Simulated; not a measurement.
# LaBr, a composed functional: a self-consistent calculation at fixed positions

Program: an electronic-structure code (development build), plane waves with its own PAW datasets. The cell is a known structure type with other elements put in, then strained and with its atoms displaced. It was generated, and needn't be a real material.

## Input

Lengths are in Å, energies in eV and positions fractional. Keys for the starting density, mixing and convergence are left out.

```yaml
crystal:
  lattice:
    - [-0.013621, 3.052679, 3.038727]
    - [3.062907, 0.027997, 2.997109]
    - [3.09402, 3.042175, -0.003117]
  atoms:
    - { symbol: La, position: [0.988395, 0.00576, 0.988393] }
    - { symbol: Br, position: [0.485107, 0.497739, 0.515298] }
kpoints:
  mp_grid: { grid: [5, 5, 5], shift: [0.5, 0.0, 0.5] }
magnetization:
  spin_polarized: false
scf:
  occupations: { method: fermi_dirac }
  lower_state_search: "off"
hamiltonian:
  pseudopotentials: { kind: paw }
  xc: { exchange: pbe, correlation: pbe }
basis:
  ecutwfc: 420
```

## Result

- Free energy: -9035.7456 eV per cell, -4517.8728 eV per atom (its zero depends on the PAW datasets)
- Energy extrapolated to zero smearing: -9035.7270 eV per cell
- Valence electrons: 18
- k-points at the start of the run: 63
- Spin: not polarised

Electrons near each atom are the smooth valence density's integral over a sphere (radii in Å: La 1.40, Br 1.40). The spheres may overlap, only waves up to 11 Å⁻¹ are summed, and the values aren't ionic charges.

| Atom | Electrons |
|---|---|
| La 1 | 8.30 |
| Br 2 | 6.23 |

Long-wave Fourier components of the smooth valence density, as its integral over the cell times exp(-iG·r), in electrons:

| h k l | d, Å | Re | Im |
|---|---|---|---|
| 1 0 0 | 3.542 | 1.50 | 0.03 |
| 0 0 1 | 3.525 | 1.49 | 0.74 |
| 1 1 1 | 3.521 | 1.46 | 0.53 |
| 0 1 0 | 3.478 | 1.45 | -0.24 |
| 0 1 1 | 3.085 | 7.13 | -0.08 |
| 1 0 1 | 3.033 | 6.83 | 0.58 |
| 1 1 0 | 3.019 | 6.83 | 0.45 |
| 1 0 -1 | 2.174 | 3.07 | 0.23 |
| 1 1 2 | 2.169 | 3.05 | 0.24 |
| 1 -1 0 | 2.157 | 3.00 | 0.29 |
| 2 1 1 | 2.154 | 2.96 | 0.46 |
| 1 2 1 | 2.142 | 2.92 | 0.16 |
| 0 1 -1 | 2.126 | 2.84 | -0.07 |
| 0 1 2 | 1.862 | 0.58 | 0.20 |

This state isn't known to be the ground state.
